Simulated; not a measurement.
# Tm2In2, r2SCAN +U: a self-consistent calculation at fixed positions

Program: an electronic-structure code (development build), plane waves with its own PAW datasets. The cell matches entry 2310953 of the Crystallography Open Database, at 1.042 times its volume per atom.

## Input

Lengths are in Å, energies in eV and positions fractional. Keys for the starting density, mixing and convergence are left out.

```yaml
crystal:
  lattice:
    - [3.79022025, 3.79022025, 0.0]
    - [0.0, 3.79022025, 3.79022025]
    - [3.79022025, 0.0, 3.79022025]
  atoms:
    - { symbol: Tm, position: [0.25, 0.25, 0.25], spin: 1.4 }
    - { symbol: Tm, position: [0.75, 0.75, 0.75], spin: -1.4 }
    - { symbol: In, position: [0.0, 0.0, 0.0] }
    - { symbol: In, position: [0.5, 0.5, 0.5] }
  symmetry: { detect: false, time_reversal: true }
kpoints:
  mp_grid: { grid: [4, 4, 4], shift: [0.0, 0.0, 0.0] }
magnetization:
  spin_polarized: true
scf:
  occupations: { method: fermi_dirac }
hamiltonian:
  pseudopotentials: { kind: paw }
  xc: r2scan
  hubbard:
    projectors: all-electron-ortho-atomic
    sites: [{ species: Tm, l: f, u_eff: 6.3 }]
basis:
  ecutwfc: 500
```

## Result

- Free energy: -37070.3834 eV per cell, -9267.5959 eV per atom (its zero depends on the PAW datasets)
- Energy extrapolated to zero smearing: -37070.3634 eV per cell
- Valence electrons: 72
- k-points at the start of the run: 36
- Spin: collinear
- Total spin moment of the cell: about 0.0 μB

Electrons near each atom are the smooth valence density's integral over a sphere (radii in Å: Tm 1.40, In 1.40). The spheres may overlap, only waves up to 11 Å⁻¹ are summed, and the values aren't ionic charges. The spin moments are the program's own, from other spheres that don't overlap.

| Atom | Electrons | Spin moment, μB |
|---|---|---|
| Tm 1 | 20.94 | 1.04 |
| Tm 2 | 20.94 | -1.04 |
| In 3 | 11.53 | 0.00 |
| In 4 | 11.53 | 0.00 |

Long-wave Fourier components of the smooth valence density, as its integral over the cell times exp(-iG·r), in electrons:

| h k l | d, Å | Re | Im |
|---|---|---|---|
| 0 1 1 | 3.790 | -17.4 | 0.00 |
| 1 0 1 | 3.790 | -17.4 | 0.00 |
| 1 1 0 | 3.790 | -17.4 | 0.00 |
| 0 1 -1 | 2.680 | 43.2 | 0.00 |
| 1 0 -1 | 2.680 | 43.2 | 0.00 |
| 1 1 2 | 2.680 | 43.2 | 0.00 |
| 1 2 1 | 2.680 | 43.2 | 0.00 |
| 1 -1 0 | 2.680 | 43.2 | 0.00 |
| 2 1 1 | 2.680 | 43.2 | 0.00 |
| 0 0 2 | 2.188 | -15.2 | 0.00 |
| 0 2 0 | 2.188 | -15.2 | 0.00 |
| 2 0 0 | 2.188 | -15.1 | 0.00 |
| 2 2 2 | 2.188 | -15.1 | 0.00 |
| 0 2 2 | 1.895 | 31.1 | 0.00 |

This state isn't known to be the ground state. An open f shell has many self-consistent states, and a run often ends in a higher one.
